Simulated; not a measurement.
# Sb2Cd2Br2Se4, r2SCAN: a self-consistent calculation at fixed positions

Program: an electronic-structure code (development build), plane waves with its own PAW datasets. The cell is a known structure type with other elements put in, then strained and with its atoms displaced. It was generated, and needn't be a real material.

## Input

Lengths are in Å, energies in eV and positions fractional. Keys for the starting density, mixing and convergence are left out.

```yaml
crystal:
  lattice:
    - [0.009516, 3.89898, -0.002154]
    - [6.415484, -1.93383, 0.013656]
    - [0.166957, 0.005746, -9.588976]
  atoms:
    - { symbol: Sb, position: [0.277667, 0.57266, 0.300552] }
    - { symbol: Sb, position: [0.685453, 0.412749, 0.680117] }
    - { symbol: Cd, position: [0.994855, 0.009416, 0.985231] }
    - { symbol: Cd, position: [0.979268, 0.004434, 0.49985] }
    - { symbol: Br, position: [0.357557, 0.743156, 0.921336] }
    - { symbol: Br, position: [0.655283, 0.257215, 0.071383] }
    - { symbol: Se, position: [0.355981, 0.725345, 0.54808] }
    - { symbol: Se, position: [0.656544, 0.290835, 0.451687] }
    - { symbol: Se, position: [0.933722, 0.836694, 0.259686] }
    - { symbol: Se, position: [0.081433, 0.163628, 0.737325] }
kpoints:
  mp_grid: { grid: [5, 3, 2], shift: [0.0, 0.5, 0.0] }
magnetization:
  spin_polarized: false
scf:
  occupations: { method: gaussian, width: 0.2202 }
  lower_state_search: "off"
hamiltonian:
  pseudopotentials: { kind: paw }
  xc: r2scan
basis:
  ecutwfc: 500
```

## Result

- Free energy: -57036.9820 eV per cell, -5703.6982 eV per atom (its zero depends on the PAW datasets)
- Energy extrapolated to zero smearing: -57036.9820 eV per cell
- Valence electrons: 148
- k-points at the start of the run: 16
- Spin: not polarised

Electrons near each atom are the smooth valence density's integral over a sphere (radii in Å: Sb 1.40, Cd 1.40, Br 1.40, Se 1.40). The spheres may overlap, only waves up to 11 Å⁻¹ are summed, and the values aren't ionic charges.

| Atom | Electrons |
|---|---|
| Sb 1 | 13.03 |
| Sb 2 | 13.19 |
| Cd 3 | 18.76 |
| Cd 4 | 18.92 |
| Br 5 | 6.16 |
| Br 6 | 6.18 |
| Se 7 | 15.17 |
| Se 8 | 15.33 |
| Se 9 | 15.20 |
| Se 10 | 15.32 |

Long-wave Fourier components of the smooth valence density, as its integral over the cell times exp(-iG·r), in electrons:

| h k l | d, Å | Re | Im |
|---|---|---|---|
| 0 0 1 | 9.589 | -30.3 | 1.36 |
| 0 1 0 | 6.419 | 21.9 | -2.26 |
| 0 1 1 | 5.373 | 33.5 | 3.20 |
| 0 1 -1 | 5.297 | -10.0 | -2.59 |
| 0 0 2 | 4.795 | 17.8 | 0.85 |
| 0 1 2 | 3.870 | 24.1 | 1.55 |
| 0 1 -2 | 3.813 | 29.0 | -4.83 |
| 1 0 0 | 3.736 | 27.3 | 1.52 |
| 1 -1 0 | 3.726 | 23.8 | 2.52 |
| 1 0 1 | 3.487 | 11.7 | -3.84 |
| 1 -1 -1 | 3.477 | 12.6 | -2.68 |
| 1 0 -1 | 3.474 | 8.56 | -0.94 |
| 1 -1 1 | 3.469 | 7.92 | 3.63 |
| 0 2 0 | 3.210 | 0.07 | 0.63 |

This state isn't known to be the ground state.
